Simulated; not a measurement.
# Os4Se8, r2SCAN: a self-consistent calculation at fixed positions

Program: an electronic-structure code (development build), plane waves with its own PAW datasets. The cell is a crystal's, with a point defect. It was generated, and needn't be a real material.

## Input

Lengths are in Å, energies in eV and positions fractional. Keys for the starting density, mixing and convergence are left out.

```yaml
crystal:
  lattice:
    - [5.893999, 0.000224, -5.6e-05]
    - [0.000224, 5.894058, -0.000158]
    - [-5.6e-05, -0.000158, 5.895348]
  atoms:
    - { symbol: Os, position: [0.997759, 0.006585, 0.99949] }
    - { symbol: Os, position: [0.501335, 0.997333, 0.488074] }
    - { symbol: Se, position: [0.496786, 0.490175, 0.993738] }
    - { symbol: Os, position: [0.004186, 0.496268, 0.494914] }
    - { symbol: Se, position: [0.391321, 0.377518, 0.385175] }
    - { symbol: Se, position: [0.104787, 0.61769, 0.880478] }
    - { symbol: Se, position: [0.887358, 0.125845, 0.62414] }
    - { symbol: Se, position: [0.608149, 0.892216, 0.126251] }
    - { symbol: Se, position: [0.616929, 0.626941, 0.611974] }
    - { symbol: Os, position: [0.873424, 0.382651, 0.110782] }
    - { symbol: Se, position: [0.116973, 0.88731, 0.390905] }
    - { symbol: Se, position: [0.379252, 0.133827, 0.89103] }
kpoints:
  mp_grid: { grid: [3, 3, 3], shift: [0.5, 0.5, 0.5] }
magnetization:
  spin_polarized: false
scf:
  occupations: { method: fermi_dirac }
  lower_state_search: "off"
hamiltonian:
  pseudopotentials: { kind: paw }
  xc: r2scan
basis:
  ecutwfc: 500
```

## Result

- Free energy: -89410.7892 eV per cell, -7450.8991 eV per atom (its zero depends on the PAW datasets)
- Energy extrapolated to zero smearing: -89410.7054 eV per cell
- Valence electrons: 192
- k-points at the start of the run: 14
- Spin: not polarised

Electrons near each atom are the smooth valence density's integral over a sphere (radii in Å: Os 1.40, Se 1.40). The spheres may overlap, only waves up to 11 Å⁻¹ are summed, and the values aren't ionic charges.

| Atom | Electrons |
|---|---|
| Os 1 | 15.20 |
| Os 2 | 15.25 |
| Se 3 | 15.53 |
| Os 4 | 15.19 |
| Se 5 | 15.39 |
| Se 6 | 15.47 |
| Se 7 | 15.44 |
| Se 8 | 15.43 |
| Se 9 | 15.36 |
| Os 10 | 15.10 |
| Se 11 | 15.40 |
| Se 12 | 15.40 |

Long-wave Fourier components of the smooth valence density, as the integral over the cell of the density times exp(-iG·r), in electrons:

| h k l | d, Å | Re | Im |
|---|---|---|---|
| 0 0 1 | 5.895 | -0.20 | -0.28 |
| 0 1 0 | 5.894 | 0.08 | -3.37 |
| 1 0 0 | 5.894 | -1.19 | 0.14 |
| 0 1 -1 | 4.168 | -1.82 | 0.10 |
| 1 0 -1 | 4.168 | -0.85 | -4.22 |
| 1 0 1 | 4.168 | -1.03 | 4.08 |
| 0 1 1 | 4.168 | -0.52 | -6.08 |
| 1 1 0 | 4.168 | 0.19 | 1.07 |
| 1 -1 0 | 4.168 | 2.09 | -1.22 |
| 1 1 -1 | 3.403 | 4.10 | 1.53 |
| 1 1 1 | 3.403 | 5.32 | 4.79 |
| 1 -1 1 | 3.403 | 4.28 | -0.26 |
| 1 -1 -1 | 3.403 | 6.02 | -3.64 |
| 0 0 2 | 2.948 | 47.2 | 4.43 |

This state isn't known to be the ground state.
